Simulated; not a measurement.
# AuIn2, LDA: a self-consistent calculation at fixed positions

Program: an electronic-structure code (development build), plane waves with its own PAW datasets. The cell matches entry 9009001 of the Crystallography Open Database, at 0.972 times its volume per atom.

## Input

Lengths are in Å, energies in eV and positions fractional. Keys for the starting density, mixing and convergence are left out.

```yaml
crystal:
  lattice:
    - [0.0, 3.220509, 3.220509]
    - [3.220509, 0.0, 3.220509]
    - [3.220509, 3.220509, 0.0]
  atoms:
    - { symbol: Au, position: [0.0, 0.0, 0.0] }
    - { symbol: In, position: [0.25, 0.25, 0.25] }
    - { symbol: In, position: [0.75, 0.75, 0.75] }
kpoints:
  mp_grid: { grid: [5, 5, 5], shift: [0.0, 0.0, 0.0] }
magnetization:
  spin_polarized: false
scf:
  occupations: { method: fermi_dirac }
  lower_state_search: "off"
hamiltonian:
  pseudopotentials: { kind: paw }
  xc: lda
basis:
  ecutwfc: 420
```

## Result

- Free energy: -23780.1106 eV per cell, -7926.7035 eV per atom (its zero depends on the PAW datasets)
- Energy extrapolated to zero smearing: -23780.0890 eV per cell
- Valence electrons: 45
- k-points at the start of the run: 10
- Spin: not polarised

Electrons near each atom are the smooth valence density's integral over a sphere (radii in Å: Au 1.40, In 1.40). The spheres may overlap, only waves up to 11 Å⁻¹ are summed, and the values aren't ionic charges.

| Atom | Electrons |
|---|---|
| Au 1 | 18.03 |
| In 2 | 11.55 |
| In 3 | 11.55 |

Long-wave Fourier components of the smooth valence density, as its integral over the cell times exp(-iG·r), in electrons:

| h k l | d, Å | Re | Im |
|---|---|---|---|
| 0 0 1 | 3.719 | 13.7 | 0.00 |
| 0 1 0 | 3.719 | 13.7 | 0.00 |
| 1 0 0 | 3.719 | 13.7 | 0.00 |
| 1 1 1 | 3.719 | 13.7 | 0.00 |
| 0 1 1 | 3.220 | -3.60 | 0.00 |
| 1 0 1 | 3.220 | -3.60 | 0.00 |
| 1 1 0 | 3.220 | -3.60 | 0.00 |
| 0 1 -1 | 2.277 | 19.8 | 0.00 |
| 1 0 -1 | 2.277 | 19.8 | 0.00 |
| 1 1 2 | 2.277 | 19.8 | 0.00 |
| 1 2 1 | 2.277 | 19.8 | 0.00 |
| 1 -1 0 | 2.277 | 19.8 | 0.00 |
| 2 1 1 | 2.277 | 19.8 | 0.00 |
| 0 1 2 | 1.942 | 6.60 | 0.00 |

This state isn't known to be the ground state.
